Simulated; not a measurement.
# K8As8, r2SCAN: a self-consistent calculation at fixed positions

Program: an electronic-structure code (development build), plane waves with its own PAW datasets. The cell matches entry 8100816 of the Crystallography Open Database, at 1.007 times its volume per atom.

## Input

Lengths are in Å, energies in eV and positions fractional. Keys for the starting density, mixing and convergence are left out.

```yaml
crystal:
  lattice:
    - [6.69671308, 0.0, 0.0]
    - [0.0, 6.44011099, 0.0]
    - [0.0, 0.0, 11.6292868]
  atoms:
    - { symbol: K, position: [0.4029, 0.9195, 0.0356] }
    - { symbol: K, position: [0.0971, 0.0805, 0.5356] }
    - { symbol: K, position: [0.9029, 0.5805, 0.9644] }
    - { symbol: K, position: [0.5971, 0.4195, 0.4644] }
    - { symbol: K, position: [0.1411, 0.6531, 0.3332] }
    - { symbol: K, position: [0.3589, 0.3469, 0.8332] }
    - { symbol: K, position: [0.6411, 0.8469, 0.6668] }
    - { symbol: K, position: [0.8589, 0.1531, 0.1668] }
    - { symbol: As, position: [0.3145, 0.1575, 0.2826] }
    - { symbol: As, position: [0.1855, 0.8425, 0.7826] }
    - { symbol: As, position: [0.8145, 0.3425, 0.7174] }
    - { symbol: As, position: [0.6855, 0.6575, 0.2174] }
    - { symbol: As, position: [0.4277, 0.4198, 0.1374] }
    - { symbol: As, position: [0.0723, 0.5802, 0.6374] }
    - { symbol: As, position: [0.9277, 0.0802, 0.8626] }
    - { symbol: As, position: [0.5723, 0.9198, 0.3626] }
kpoints:
  mp_grid: { grid: [3, 3, 2], shift: [0.5, 0.5, 0.0] }
magnetization:
  spin_polarized: false
scf:
  occupations: { method: gaussian, width: 0.2787 }
  lower_state_search: "off"
hamiltonian:
  pseudopotentials: { kind: paw }
  xc: r2scan
basis:
  ecutwfc: 500
```

## Result

- Free energy: -51265.9665 eV per cell, -3204.1229 eV per atom (its zero depends on the PAW datasets)
- Energy extrapolated to zero smearing: -51265.9665 eV per cell
- Valence electrons: 192
- k-points at the start of the run: 8
- Spin: not polarised

Electrons near each atom are the smooth valence density's integral over a sphere (radii in Å: K 1.40, As 1.40). The spheres may overlap, only waves up to 11 Å⁻¹ are summed, and the values aren't ionic charges.

| Atom | Electrons |
|---|---|
| K 1 | 7.84 |
| K 2 | 7.84 |
| K 3 | 7.84 |
| K 4 | 7.84 |
| K 5 | 7.84 |
| K 6 | 7.84 |
| K 7 | 7.84 |
| K 8 | 7.84 |
| As 9 | 14.07 |
| As 10 | 14.07 |
| As 11 | 14.07 |
| As 12 | 14.07 |
| As 13 | 14.03 |
| As 14 | 14.03 |
| As 15 | 14.03 |
| As 16 | 14.03 |

Long-wave Fourier components of the smooth valence density, as its integral over the cell times exp(-iG·r), in electrons:

| h k l | d, Å | Re | Im |
|---|---|---|---|
| 0 0 2 | 5.815 | -45.6 | 0.00 |
| 1 0 1 | 5.803 | 0.00 | 46.4 |
| 1 0 -1 | 5.803 | 0.00 | -46.4 |
| 0 1 1 | 5.634 | 0.00 | -5.82 |
| 0 1 -1 | 5.634 | 0.00 | -5.82 |
| 1 1 0 | 4.642 | 0.00 | -7.54 |
| 1 -1 0 | 4.642 | 0.00 | -7.54 |
| 1 0 2 | 4.391 | 7.79 | 0.00 |
| 1 0 -2 | 4.391 | -7.79 | 0.00 |
| 0 1 2 | 4.316 | 0.00 | 30.3 |
| 0 1 -2 | 4.316 | 0.00 | -30.3 |
| 1 1 1 | 4.311 | 13.7 | 28.7 |
| 1 1 -1 | 4.311 | 13.7 | -28.7 |
| 1 -1 1 | 4.311 | 13.7 | -28.7 |

This state isn't known to be the ground state.
